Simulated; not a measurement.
# In3Ho, r2SCAN: a self-consistent calculation at fixed positions

Program: an electronic-structure code (development build), plane waves with its own PAW datasets. The cell is a known structure type with other elements put in, at an estimated volume. It was generated, and needn't be a real material.

## Input

Lengths are in Å, energies in eV and positions fractional. Keys for the starting density, mixing and convergence are left out.

```yaml
crystal:
  lattice:
    - [4.71776, 0.0, 0.0]
    - [0.0, 4.71776, 0.0]
    - [0.0, 0.0, 4.71776]
  atoms:
    - { symbol: In, position: [0.0, 0.5, 0.5] }
    - { symbol: In, position: [0.5, 0.0, 0.5] }
    - { symbol: In, position: [0.5, 0.5, 0.0] }
    - { symbol: Ho, position: [0.0, 0.0, 0.0] }
kpoints:
  mp_grid: { grid: [4, 4, 4], shift: [0.0, 0.0, 0.0] }
magnetization:
  spin_polarized: false
scf:
  occupations: { method: fermi_dirac }
  lower_state_search: standard
hamiltonian:
  pseudopotentials: { kind: paw }
  xc: r2scan
basis:
  ecutwfc: 500
```

## Result

- Free energy: -28165.5237 eV per cell, -7041.3809 eV per atom (its zero depends on the PAW datasets)
- Energy extrapolated to zero smearing: -28165.3257 eV per cell
- Valence electrons: 60
- k-points at the start of the run: 36 (the crystal's symmetry wasn't imposed)
- Spin: not polarised

Electrons near each atom are the smooth valence density's integral over a sphere (radii in Å: In 1.40, Ho 1.40). The spheres may overlap, only waves up to 11 Å⁻¹ are summed, and the values aren't ionic charges.

| Atom | Electrons |
|---|---|
| In 1 | 11.43 |
| In 2 | 11.43 |
| In 3 | 11.43 |
| Ho 4 | 18.87 |

Long-wave Fourier components of the smooth valence density, as its integral over the cell times exp(-iG·r), in electrons:

| h k l | d, Å | Re | Im |
|---|---|---|---|
| 0 0 1 | 4.718 | 6.91 | 0.00 |
| 0 1 0 | 4.718 | 6.91 | 0.00 |
| 1 0 0 | 4.718 | 6.91 | 0.00 |
| 0 1 1 | 3.336 | 6.14 | 0.00 |
| 0 1 -1 | 3.336 | 6.14 | 0.00 |
| 1 0 1 | 3.336 | 6.14 | 0.00 |
| 1 0 -1 | 3.336 | 6.14 | 0.00 |
| 1 1 0 | 3.336 | 6.14 | 0.00 |
| 1 -1 0 | 3.336 | 6.14 | 0.00 |
| 1 1 1 | 2.724 | 33.2 | 0.00 |
| 1 1 -1 | 2.724 | 33.2 | 0.00 |
| 1 -1 1 | 2.724 | 33.2 | 0.00 |
| 1 -1 -1 | 2.724 | 33.2 | 0.00 |
| 0 0 2 | 2.359 | 28.8 | 0.00 |

This state isn't known to be the ground state.
